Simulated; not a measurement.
# SNa2, Hartree-Fock: a self-consistent calculation at fixed positions

Program: an electronic-structure code (development build), plane waves with its own PAW datasets. The cell is a known structure type with other elements put in, then strained and with its atoms displaced. It was generated, and needn't be a real material.

## Input

Lengths are in Å, energies in eV and positions fractional. Keys for the starting density, mixing and convergence are left out.

```yaml
crystal:
  lattice:
    - [0.155655, 3.251878, 3.186746]
    - [3.475033, -0.019105, 3.361506]
    - [3.407787, 3.359393, 0.048141]
  atoms:
    - { symbol: S, position: [0.986183, 0.987759, 0.032051] }
    - { symbol: Na, position: [0.228581, 0.270561, 0.275236] }
    - { symbol: Na, position: [0.813429, 0.733343, 0.780301] }
kpoints:
  mp_grid: { grid: [3, 3, 3], shift: [0, 0, 0] }
magnetization:
  spin_polarized: false
scf:
  occupations: { method: gaussian, width: 0.021 }
hamiltonian:
  pseudopotentials: { kind: paw }
  xc: hf
basis:
  ecutwfc: 420
```

## Result

The hybrid ran on the mesh above. Its free energy and density were then corrected to a 5×5×5 mesh, by adding the change that a PBE run showed between the two meshes.

- Free energy: -3845.9717 eV per cell, -1281.9906 eV per atom (its zero depends on the PAW datasets)
- Valence electrons: 24
- k-points at the start of the run: 14
- Spin: not polarised

Electrons near each atom are the smooth valence density's integral over a sphere (radii in Å: S 1.32, Na 1.40). The spheres may overlap, only waves up to 11 Å⁻¹ are summed, and the values aren't ionic charges.

| Atom | Electrons |
|---|---|
| S 1 | 5.35 |
| Na 2 | 8.26 |
| Na 3 | 8.27 |

Long-wave Fourier components of the smooth valence density, as its integral over the cell times exp(-iG·r), in electrons:

| h k l | d, Å | Re | Im |
|---|---|---|---|
| 0 1 0 | 3.921 | 2.32 | 0.34 |
| 1 1 1 | 3.887 | 1.72 | 0.62 |
| 0 0 1 | 3.814 | 4.04 | -0.82 |
| 1 0 0 | 3.651 | 7.38 | -0.17 |
| 0 1 1 | 3.357 | -10.4 | 2.17 |
| 1 0 1 | 3.312 | -9.51 | 3.65 |
| 1 1 0 | 3.243 | -10.4 | 2.46 |
| 1 2 1 | 2.416 | 12.9 | -3.86 |
| 1 1 2 | 2.392 | 11.8 | -5.94 |
| 0 1 -1 | 2.365 | 13.1 | 2.30 |
| 1 -1 0 | 2.325 | 12.2 | -1.30 |
| 2 1 1 | 2.272 | 10.8 | -4.56 |
| 1 0 -1 | 2.257 | 12.4 | 0.82 |
| 1 2 2 | 2.063 | 1.37 | -0.45 |

This state isn't known to be the ground state.
